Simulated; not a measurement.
# Zr2Au, r2SCAN with spin-orbit coupling: a self-consistent calculation at fixed positions

Program: an electronic-structure code (development build), plane waves with its own PAW datasets. The cell is a known structure type with other elements put in, then strained and with its atoms displaced. It was generated, and needn't be a real material.

## Input

Lengths are in Å, energies in eV and positions fractional. Keys for the starting density, mixing and convergence are left out.

```yaml
crystal:
  lattice:
    - [-0.0499, 3.192483, -0.083521]
    - [3.264455, -0.0499, 0.01029]
    - [1.588796, 1.7213, -5.722974]
  atoms:
    - { symbol: Zr, position: [0.332758, 0.26953, 0.351353] }
    - { symbol: Zr, position: [0.608704, 0.639376, 0.719701] }
    - { symbol: Au, position: [0.094944, 0.04234, 0.962453] }
kpoints:
  mp_grid: { grid: [6, 6, 3], shift: [0.0, 0.5, 0.0] }
magnetization:
  noncollinear: true
  spin_orbit: true
scf:
  occupations: { method: fermi_dirac }
hamiltonian:
  pseudopotentials: { kind: paw_fr }
  xc: r2scan
basis:
  ecutwfc: 500
```

## Result

- Free energy: -21518.6651 eV per cell, -7172.8884 eV per atom (its zero depends on the PAW datasets)
- Energy extrapolated to zero smearing: -21518.6376 eV per cell
- Valence electrons: 43
- k-points at the start of the run: 54
- Spin: spinor wavefunctions, with every site's spin moment under 0.01 μB

Electrons near each atom are the smooth valence density's integral over a sphere (radii in Å: Zr 1.40, Au 1.40). The spheres may overlap, only waves up to 11 Å⁻¹ are summed, and the values aren't ionic charges.

| Atom | Electrons |
|---|---|
| Zr 1 | 10.00 |
| Zr 2 | 10.44 |
| Au 3 | 18.28 |

Long-wave Fourier components of the smooth valence density, as its integral over the cell times exp(-iG·r), in electrons:

| h k l | d, Å | Re | Im |
|---|---|---|---|
| 0 0 1 | 5.680 | 8.37 | 5.59 |
| 0 1 0 | 3.141 | 7.03 | -4.56 |
| 0 1 1 | 3.132 | 3.75 | -0.97 |
| 1 0 1 | 3.112 | 5.96 | -4.16 |
| 1 0 0 | 3.029 | 2.19 | -8.08 |
| 0 0 2 | 2.840 | 3.23 | 8.31 |
| 1 0 2 | 2.504 | 18.5 | -3.63 |
| 0 1 -1 | 2.478 | 16.3 | -0.19 |
| 0 1 2 | 2.466 | 17.7 | 0.57 |
| 1 0 -1 | 2.378 | 13.6 | -3.49 |
| 1 -1 0 | 2.316 | 16.1 | -3.64 |
| 1 1 1 | 2.246 | 14.3 | -3.03 |
| 1 -1 1 | 2.177 | 3.47 | 0.76 |
| 1 -1 -1 | 2.114 | 5.68 | -4.22 |

This state isn't known to be the ground state.
